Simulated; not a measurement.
# Mn3Ge3Yb3, revPBE: a self-consistent calculation at fixed positions

Program: an electronic-structure code (development build), plane waves with its own PAW datasets. The cell matches entry 1531474 of the Crystallography Open Database, at 0.975 times its volume per atom.

## Input

Lengths are in Å, energies in eV and positions fractional. Keys for the starting density, mixing and convergence are left out.

```yaml
crystal:
  lattice:
    - [6.8524767, 0.0, 0.0]
    - [-3.42623835, 5.93442332, 0.0]
    - [0.0, 0.0, 4.13925293]
  atoms:
    - { symbol: Mn, position: [0.2347, 0.0, 0.5] }
    - { symbol: Mn, position: [0.7653, 0.7653, 0.5] }
    - { symbol: Mn, position: [0.0, 0.2347, 0.5] }
    - { symbol: Ge, position: [0.3333, 0.6667, 0.5] }
    - { symbol: Ge, position: [0.6667, 0.3333, 0.5] }
    - { symbol: Yb, position: [0.57873, 0.0, 0.0] }
    - { symbol: Yb, position: [0.42127, 0.42127, 0.0] }
    - { symbol: Yb, position: [0.0, 0.57873, 0.0] }
    - { symbol: Ge, position: [0.0, 0.0, 0.0] }
kpoints:
  mp_grid: { grid: [3, 3, 4], shift: [0.0, 0.0, 0.0] }
magnetization:
  spin_polarized: false
scf:
  occupations: { method: tetrahedron }
  lower_state_search: "off"
hamiltonian:
  pseudopotentials: { kind: paw }
  xc: revpbe
basis:
  ecutwfc: 420
```

## Result

- Free energy: -66015.1605 eV per cell, -7335.0178 eV per atom (its zero depends on the PAW datasets)
- Valence electrons: 159
- k-points at the start of the run: 12
- Spin: not polarised

Electrons near each atom are the smooth valence density's integral over a sphere (radii in Å: Mn 1.40, Ge 1.40, Yb 1.40). The spheres may overlap, only waves up to 11 Å⁻¹ are summed, and the values aren't ionic charges.

| Atom | Electrons |
|---|---|
| Mn 1 | 14.40 |
| Mn 2 | 14.39 |
| Mn 3 | 14.40 |
| Ge 4 | 13.09 |
| Ge 5 | 13.09 |
| Yb 6 | 22.09 |
| Yb 7 | 22.09 |
| Yb 8 | 22.09 |
| Ge 9 | 13.13 |

Long-wave Fourier components of the smooth valence density, as its integral over the cell times exp(-iG·r), in electrons:

| h k l | d, Å | Re | Im |
|---|---|---|---|
| 1 0 0 | 5.934 | -0.14 | 0.00 |
| 0 1 0 | 5.934 | -0.14 | 0.00 |
| 1 -1 0 | 5.934 | -0.15 | 0.00 |
| 0 0 1 | 4.139 | 9.55 | 0.00 |
| 1 1 0 | 3.426 | 0.96 | 11.4 |
| 2 -1 0 | 3.426 | 0.96 | -11.4 |
| 1 -2 0 | 3.426 | 0.96 | 11.4 |
| 1 0 1 | 3.395 | -5.95 | 0.00 |
| 1 0 -1 | 3.395 | -5.95 | 0.00 |
| 0 1 1 | 3.395 | -5.95 | 0.00 |
| 0 1 -1 | 3.395 | -5.95 | 0.00 |
| 1 -1 1 | 3.395 | -5.93 | 0.00 |
| 1 -1 -1 | 3.395 | -5.93 | 0.00 |
| 2 0 0 | 2.967 | 24.2 | 0.00 |

This state isn't known to be the ground state.
